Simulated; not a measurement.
# FeCN2, a composed functional: a self-consistent calculation at fixed positions

Program: an electronic-structure code (development build), plane waves with its own PAW datasets. The cell is a known structure type with other elements put in, at an estimated volume. It was generated, and needn't be a real material.

## Input

Lengths are in Å, energies in eV and positions fractional. Keys for the starting density, mixing and convergence are left out.

```yaml
crystal:
  lattice:
    - [3.354323, 0.0, 0.0]
    - [-1.677162, 2.904936, 0.0]
    - [-1.677162, 0.968312, 4.776607]
  atoms:
    - { symbol: Fe, position: [0.0, 0.0, 0.0001] }
    - { symbol: C, position: [0.5, 0.5, 0.5] }
    - { symbol: "N", position: [0.5855, 0.4145, 0.7565] }
    - { symbol: "N", position: [0.4145, 0.5855, 0.2435] }
kpoints:
  mp_grid: { grid: [4, 4, 3], shift: [0, 0, 0] }
magnetization:
  spin_polarized: false
scf:
  occupations: { method: gaussian, width: 0.0527 }
hamiltonian:
  pseudopotentials: { kind: paw }
  xc: { preset: r2scan0, exx: 0.229 }
basis:
  ecutwfc: 500
```

## Result

The hybrid ran on the mesh above. Its free energy and density were then corrected to a 6×6×4 mesh, by adding the change that an r2SCAN run showed between the two meshes.

- Free energy: -5502.9249 eV per cell, -1375.7312 eV per atom (its zero depends on the PAW datasets)
- Valence electrons: 30
- k-points at the start of the run: 17
- Spin: not polarised

Electrons near each atom are the smooth valence density's integral over a sphere (radii in Å: Fe 1.40, C 1.06, N 1.02). The spheres may overlap, only waves up to 11 Å⁻¹ are summed, and the values aren't ionic charges.

| Atom | Electrons |
|---|---|
| Fe 1 | 15.15 |
| C 2 | 5.21 |
| N 3 | 5.36 |
| N 4 | 5.36 |

Long-wave Fourier components of the smooth valence density, as the integral over the cell of the density times exp(-iG·r), in electrons:

| h k l | d, Å | Re | Im |
|---|---|---|---|
| 0 0 1 | 4.777 | 11.0 | -0.01 |
| 1 0 0 | 2.847 | 3.39 | 0.00 |
| 0 1 0 | 2.847 | 3.39 | 0.00 |
| 1 -1 -1 | 2.847 | 3.39 | 0.01 |
| 1 0 -1 | 2.692 | 15.5 | 0.01 |
| 0 1 1 | 2.692 | 15.5 | -0.01 |
| 1 -1 0 | 2.692 | 15.5 | 0.00 |
| 0 0 2 | 2.388 | 5.80 | -0.01 |
| 0 1 -1 | 2.256 | 8.10 | 0.01 |
| 1 0 1 | 2.256 | 8.10 | -0.01 |
| 1 -1 -2 | 2.256 | 8.10 | 0.01 |
| 1 0 -2 | 2.040 | 11.3 | 0.01 |
| 0 1 2 | 2.040 | 11.3 | -0.01 |
| 1 -1 1 | 2.040 | 11.3 | -0.01 |

This state isn't known to be the ground state. Spin polarisation was switched off, and a magnetic state may lie much lower.
